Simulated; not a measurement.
# Be2Se2Ta, r2SCAN with spin-orbit coupling: a self-consistent calculation at fixed positions

Program: an electronic-structure code (development build), plane waves with its own PAW datasets. The cell is a crystal's, with a point defect. It was generated, and needn't be a real material.

## Input

Lengths are in Å, energies in eV and positions fractional. Keys for the starting density, mixing and convergence are left out.

```yaml
crystal:
  lattice:
    - [-2.607737, -0.015712, 2.563444]
    - [2.78869, 0.011379, 2.744397]
    - [0.027091, 5.526893, -0.004334]
  atoms:
    - { symbol: Be, position: [0.990346, 0.003796, 0.011838] }
    - { symbol: Be, position: [0.518935, 0.524554, 0.4768] }
    - { symbol: Se, position: [0.032408, 0.498248, 0.26326] }
    - { symbol: Se, position: [0.51232, 0.018345, 0.746469] }
    - { symbol: Ta, position: [0.355973, 0.020787, 0.304382] }
kpoints:
  mp_grid: { grid: [5, 5, 3], shift: [0.0, 0.5, 0.0] }
magnetization:
  noncollinear: true
  spin_orbit: true
scf:
  occupations: { method: gaussian, width: 0.0154 }
hamiltonian:
  pseudopotentials: { kind: paw_fr }
  xc: r2scan
basis:
  ecutwfc: 500
```

## Result

- Free energy: -21052.5407 eV per cell, -4210.5081 eV per atom (its zero depends on the PAW datasets)
- Energy extrapolated to zero smearing: -21052.5405 eV per cell
- Valence electrons: 49
- k-points at the start of the run: 38
- Spin: spinor wavefunctions, with every site's spin moment under 0.01 μB

Electrons near each atom are the smooth valence density's integral over a sphere (radii in Å: Be 1.31, Se 1.40, Ta 1.40). The spheres may overlap, only waves up to 11 Å⁻¹ are summed, and the values aren't ionic charges.

| Atom | Electrons |
|---|---|
| Be 1 | 2.36 |
| Be 2 | 2.60 |
| Se 3 | 15.86 |
| Se 4 | 15.25 |
| Ta 5 | 12.07 |

Long-wave Fourier components of the smooth valence density, as its integral over the cell times exp(-iG·r), in electrons:

| h k l | d, Å | Re | Im |
|---|---|---|---|
| 0 0 1 | 5.527 | -4.99 | -10.2 |
| 0 1 0 | 3.912 | 8.51 | -2.58 |
| 1 0 0 | 3.656 | -5.28 | -7.89 |
| 0 1 1 | 3.202 | -0.07 | 16.1 |
| 0 1 -1 | 3.184 | -0.70 | -15.6 |
| 1 0 -1 | 3.061 | 10.2 | 19.7 |
| 1 0 1 | 3.038 | -6.24 | -15.8 |
| 0 0 2 | 2.763 | -24.3 | 5.26 |
| 1 -1 0 | 2.693 | -22.0 | -3.19 |
| 1 1 0 | 2.649 | -22.8 | -0.28 |
| 1 -1 -1 | 2.431 | 3.63 | -0.76 |
| 1 -1 1 | 2.412 | 0.15 | 3.12 |
| 1 1 -1 | 2.391 | 5.47 | -2.19 |
| 1 1 1 | 2.387 | -1.09 | 4.01 |

This state isn't known to be the ground state.
